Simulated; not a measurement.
# P3Ag3Ca3, r2SCAN: a self-consistent calculation at fixed positions

Program: an electronic-structure code (development build), plane waves with its own PAW datasets. The cell is strained, with displaced atoms. It was generated, and needn't be a real material.

## Input

Lengths are in Å, energies in eV and positions fractional. Keys for the starting density, mixing and convergence are left out.

```yaml
crystal:
  lattice:
    - [7.089985, 0.052395, 0.094024]
    - [-3.499617, 5.942506, 0.040843]
    - [0.055707, 0.060105, 4.235593]
  atoms:
    - { symbol: P, position: [0.312651, 0.647727, 0.982404] }
    - { symbol: P, position: [0.659362, 0.292933, 0.992526] }
    - { symbol: Ag, position: [0.28568, 0.019335, 0.014589] }
    - { symbol: Ag, position: [0.798352, 0.809774, 0.982041] }
    - { symbol: Ag, position: [0.995052, 0.222503, 0.009877] }
    - { symbol: Ca, position: [0.581956, 0.03554, 0.470763] }
    - { symbol: Ca, position: [0.359736, 0.385534, 0.51054] }
    - { symbol: Ca, position: [0.999044, 0.586985, 0.563072] }
    - { symbol: P, position: [0.025451, 0.001469, 0.453328] }
kpoints:
  mp_grid: { grid: [3, 3, 4], shift: [0.5, 0.0, 0.0] }
magnetization:
  spin_polarized: false
scf:
  occupations: { method: fermi_dirac }
  lower_state_search: "off"
hamiltonian:
  pseudopotentials: { kind: paw }
  xc: r2scan
basis:
  ecutwfc: 500
```

## Result

- Free energy: -30559.9680 eV per cell, -3395.5520 eV per atom (its zero depends on the PAW datasets)
- Energy extrapolated to zero smearing: -30559.9672 eV per cell
- Valence electrons: 102
- k-points at the start of the run: 19
- Spin: not polarised

Electrons near each atom are the smooth valence density's integral over a sphere (radii in Å: P 1.39, Ag 1.40, Ca 1.40). The spheres may overlap, only waves up to 11 Å⁻¹ are summed, and the values aren't ionic charges.

| Atom | Electrons |
|---|---|
| P 1 | 4.52 |
| P 2 | 4.72 |
| Ag 3 | 18.31 |
| Ag 4 | 18.16 |
| Ag 5 | 18.31 |
| Ca 6 | 8.61 |
| Ca 7 | 8.58 |
| Ca 8 | 8.52 |
| P 9 | 4.75 |

Long-wave Fourier components of the smooth valence density, as the integral over the cell of the density times exp(-iG·r), in electrons:

| h k l | d, Å | Re | Im |
|---|---|---|---|
| 1 0 0 | 6.133 | 14.3 | -3.08 |
| 1 -1 0 | 6.056 | 9.99 | 0.39 |
| 0 1 0 | 5.966 | 21.2 | -6.66 |
| 0 0 1 | 4.233 | 28.3 | 0.91 |
| 1 0 1 | 3.546 | 12.2 | 4.41 |
| 2 -1 0 | 3.544 | -5.22 | 17.8 |
| 0 1 1 | 3.500 | 16.6 | -5.69 |
| 1 1 0 | 3.490 | -15.9 | -3.20 |
| 1 -1 1 | 3.482 | 14.5 | 1.97 |
| 1 -1 -1 | 3.457 | 13.0 | 1.75 |
| 1 -2 0 | 3.447 | -8.67 | -14.4 |
| 1 0 -1 | 3.425 | 15.6 | -0.07 |
| 0 1 -1 | 3.407 | 24.0 | 4.79 |
| 2 0 0 | 3.066 | -2.22 | 13.4 |

This state isn't known to be the ground state.
